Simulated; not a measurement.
# Zr3GeO8, r2SCAN: a self-consistent calculation at fixed positions

Program: an electronic-structure code (development build), plane waves with its own PAW datasets. The cell matches entry 1001196 of the Crystallography Open Database, at 1.045 times its volume per atom.

## Input

Lengths are in Å, energies in eV and positions fractional. Keys for the starting density, mixing and convergence are left out.

```yaml
crystal:
  lattice:
    - [0.0, 5.079187, 0.0]
    - [5.079187, 0.0, 0.0]
    - [2.539594, 2.539594, -5.303463]
  atoms:
    - { symbol: Zr, position: [0.5, 0.5, 0.0] }
    - { symbol: Zr, position: [0.75, 0.25, 0.5] }
    - { symbol: Zr, position: [0.25, 0.75, 0.5] }
    - { symbol: Ge, position: [0.0, 0.0, 0.0] }
    - { symbol: O, position: [0.5414, 0.5414, 0.318] }
    - { symbol: O, position: [0.4586, 0.8594, 0.682] }
    - { symbol: O, position: [0.1406, 0.1406, 0.318] }
    - { symbol: O, position: [0.8594, 0.4586, 0.682] }
    - { symbol: O, position: [0.3074, 0.3074, 0.8192] }
    - { symbol: O, position: [0.6926, 0.1266, 0.1808] }
    - { symbol: O, position: [0.8734, 0.8734, 0.8192] }
    - { symbol: O, position: [0.1266, 0.6926, 0.1808] }
kpoints:
  mp_grid: { grid: [4, 4, 4], shift: [0.0, 0.0, 0.5] }
magnetization:
  spin_polarized: false
scf:
  occupations: { method: fermi_dirac }
  lower_state_search: "off"
hamiltonian:
  pseudopotentials: { kind: paw }
  xc: r2scan
basis:
  ecutwfc: 500
```

## Result

- Free energy: -21454.8844 eV per cell, -1787.9070 eV per atom (its zero depends on the PAW datasets)
- Energy extrapolated to zero smearing: -21454.8844 eV per cell
- Valence electrons: 98
- k-points at the start of the run: 11
- Spin: not polarised

Electrons near each atom are the smooth valence density's integral over a sphere (radii in Å: Zr 1.40, Ge 1.40, O 0.95). The spheres may overlap, only waves up to 11 Å⁻¹ are summed, and the values aren't ionic charges.

| Atom | Electrons |
|---|---|
| Zr 1 | 9.97 |
| Zr 2 | 10.18 |
| Zr 3 | 10.18 |
| Ge 4 | 14.16 |
| O 5 | 5.83 |
| O 6 | 5.83 |
| O 7 | 5.83 |
| O 8 | 5.83 |
| O 9 | 5.77 |
| O 10 | 5.77 |
| O 11 | 5.77 |
| O 12 | 5.77 |

Long-wave Fourier components of the smooth valence density, as its integral over the cell times exp(-iG·r), in electrons:

| h k l | d, Å | Re | Im |
|---|---|---|---|
| 0 0 1 | 5.303 | 2.94 | 0.00 |
| 0 1 0 | 4.581 | 3.23 | 0.00 |
| 0 1 1 | 4.581 | 3.23 | 0.00 |
| 1 0 0 | 4.581 | 3.23 | 0.00 |
| 1 0 1 | 4.581 | 3.23 | 0.00 |
| 1 1 1 | 3.591 | 6.12 | 0.00 |
| 1 -1 0 | 3.591 | 6.12 | 0.00 |
| 1 1 0 | 2.974 | 26.3 | 0.68 |
| 1 1 2 | 2.974 | 26.3 | -0.68 |
| 1 -1 1 | 2.974 | 26.3 | 0.68 |
| 1 -1 -1 | 2.974 | 26.3 | -0.68 |
| 0 1 -1 | 2.902 | 8.66 | 0.00 |
| 1 0 -1 | 2.902 | 8.66 | 0.00 |
| 0 1 2 | 2.902 | 8.66 | 0.00 |

This state isn't known to be the ground state.
